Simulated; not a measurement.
# Cl6Rb2Zr, B3LYP5: a self-consistent calculation at fixed positions

Program: an electronic-structure code (development build), plane waves with its own PAW datasets. The cell is a crystal's, with a point defect. It was generated, and needn't be a real material.

## Input

Lengths are in Å, energies in eV and positions fractional. Keys for the starting density, mixing and convergence are left out.

```yaml
crystal:
  lattice:
    - [-0.036109, 5.009818, 4.740123]
    - [4.932694, -0.143621, 4.847635]
    - [4.917722, 5.102358, -0.128649]
  atoms:
    - { symbol: Cl, position: [0.000269, 0.012022, 0.984478] }
    - { symbol: Rb, position: [0.269292, 0.21956, 0.23045] }
    - { symbol: Rb, position: [0.774419, 0.772123, 0.723287] }
    - { symbol: Zr, position: [0.747498, 0.209984, 0.288656] }
    - { symbol: Cl, position: [0.208394, 0.788007, 0.231665] }
    - { symbol: Cl, position: [0.292018, 0.7397, 0.719283] }
    - { symbol: Cl, position: [0.797293, 0.30698, 0.671378] }
    - { symbol: Cl, position: [0.22588, 0.266818, 0.773825] }
    - { symbol: Cl, position: [0.75537, 0.785942, 0.217701] }
kpoints:
  mp_grid: { grid: [2, 2, 2], shift: [0, 0, 0] }
magnetization:
  spin_polarized: false
scf:
  occupations: { method: fermi_dirac }
hamiltonian:
  pseudopotentials: { kind: paw }
  xc: b3lyp5
basis:
  ecutwfc: 420
```

## Result

The hybrid ran on the mesh above. Its free energy and density were then corrected to a 3×3×3 mesh, by adding the change that a BLYP run showed between the two meshes.

- Free energy: -17242.0396 eV per cell, -1915.7822 eV per atom (its zero depends on the PAW datasets)
- Valence electrons: 72
- k-points at the start of the run: 8
- Spin: not polarised

Electrons near each atom are the smooth valence density's integral over a sphere (radii in Å: Cl 1.28, Rb 1.40, Zr 1.40). The spheres may overlap, only waves up to 11 Å⁻¹ are summed, and the values aren't ionic charges.

| Atom | Electrons |
|---|---|
| Cl 1 | 6.29 |
| Rb 2 | 7.47 |
| Rb 3 | 7.47 |
| Zr 4 | 9.79 |
| Cl 5 | 6.27 |
| Cl 6 | 6.22 |
| Cl 7 | 6.20 |
| Cl 8 | 6.14 |
| Cl 9 | 6.15 |

Long-wave Fourier components of the smooth valence density, as the integral over the cell of the density times exp(-iG·r), in electrons:

| h k l | d, Å | Re | Im |
|---|---|---|---|
| 0 1 0 | 5.841 | 9.98 | -3.25 |
| 0 0 1 | 5.820 | 1.80 | -3.15 |
| 1 0 0 | 5.678 | 8.53 | 3.33 |
| 1 1 1 | 5.624 | 5.17 | -3.10 |
| 1 0 1 | 5.123 | 6.61 | -4.23 |
| 0 1 1 | 4.943 | 0.44 | -5.22 |
| 1 1 0 | 4.854 | 5.84 | 0.02 |
| 0 1 -1 | 3.610 | 9.39 | 7.35 |
| 1 -1 0 | 3.576 | 3.06 | 1.54 |
| 1 1 2 | 3.539 | 2.62 | -0.20 |
| 1 0 -1 | 3.471 | 2.12 | -5.47 |
| 1 2 1 | 3.455 | 2.33 | -2.41 |
| 2 1 1 | 3.443 | 8.47 | -1.37 |
| 1 -1 1 | 3.113 | 5.20 | 2.54 |

This state isn't known to be the ground state.
